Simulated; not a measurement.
# Cu4Te6Hf2, PBEsol: a self-consistent calculation at fixed positions

Program: an electronic-structure code (development build), plane waves with its own PAW datasets. The cell matches entry 1540222 of the Crystallography Open Database, at 1.036 times its volume per atom.

## Input

Lengths are in Å, energies in eV and positions fractional. Keys for the starting density, mixing and convergence are left out.

```yaml
crystal:
  lattice:
    - [0.0, 4.102769, 0.0]
    - [10.215428, -2.051384, 0.0]
    - [0.91023, 0.0, -7.24586]
  atoms:
    - { symbol: Cu, position: [0.95292, 0.90584, 0.15249] }
    - { symbol: Cu, position: [0.04708, 0.09416, 0.84751] }
    - { symbol: Te, position: [0.41779, 0.83558, 0.36739] }
    - { symbol: Te, position: [0.58221, 0.16442, 0.63261] }
    - { symbol: Te, position: [0.24833, 0.49666, 0.78522] }
    - { symbol: Te, position: [0.75167, 0.50334, 0.21478] }
    - { symbol: Cu, position: [0.28786, 0.57572, 0.42929] }
    - { symbol: Cu, position: [0.71214, 0.42428, 0.57071] }
    - { symbol: Te, position: [0.91672, 0.83344, 0.82037] }
    - { symbol: Te, position: [0.08328, 0.16656, 0.17963] }
    - { symbol: Hf, position: [0.35375, 0.7075, 0.05456] }
    - { symbol: Hf, position: [0.64625, 0.2925, 0.94544] }
kpoints:
  mp_grid: { grid: [5, 2, 3], shift: [0.5, 0.0, 0.0] }
magnetization:
  spin_polarized: false
scf:
  occupations: { method: fermi_dirac }
  lower_state_search: "off"
hamiltonian:
  pseudopotentials: { kind: paw }
  xc: pbesol
basis:
  ecutwfc: 420
```

## Result

- Free energy: -98965.4774 eV per cell, -8247.1231 eV per atom (its zero depends on the PAW datasets)
- Energy extrapolated to zero smearing: -98965.4688 eV per cell
- Valence electrons: 224
- k-points at the start of the run: 16
- Spin: not polarised

Electrons near each atom are the smooth valence density's integral over a sphere (radii in Å: Cu 1.40, Te 1.40, Hf 1.40). The spheres may overlap, only waves up to 11 Å⁻¹ are summed, and the values aren't ionic charges.

| Atom | Electrons |
|---|---|
| Cu 1 | 18.57 |
| Cu 2 | 18.57 |
| Te 3 | 14.20 |
| Te 4 | 14.20 |
| Te 5 | 14.19 |
| Te 6 | 14.19 |
| Cu 7 | 18.53 |
| Cu 8 | 18.53 |
| Te 9 | 14.21 |
| Te 10 | 14.21 |
| Hf 11 | 23.88 |
| Hf 12 | 23.88 |

Long-wave Fourier components of the smooth valence density, as the integral over the cell of the density times exp(-iG·r), in electrons:

| h k l | d, Å | Re | Im |
|---|---|---|---|
| 0 1 0 | 10.136 | -14.8 | 0.00 |
| 0 0 1 | 7.246 | 32.4 | 0.00 |
| 0 1 1 | 6.276 | 58.8 | 0.00 |
| 0 1 -1 | 5.575 | -10.1 | 0.00 |
| 0 2 0 | 5.068 | -4.63 | 0.00 |
| 0 2 1 | 4.420 | -34.3 | 0.00 |
| 1 0 0 | 4.021 | -1.09 | 0.00 |
| 1 -1 0 | 4.021 | -1.09 | 0.00 |
| 0 2 -1 | 3.929 | -37.3 | 0.00 |
| 0 0 2 | 3.623 | 3.47 | 0.00 |
| 0 1 2 | 3.555 | -26.3 | 0.00 |
| 1 0 1 | 3.554 | 9.99 | 0.00 |
| 1 -1 -1 | 3.554 | 9.99 | 0.00 |
| 1 1 0 | 3.507 | 73.9 | 0.00 |

This state isn't known to be the ground state.
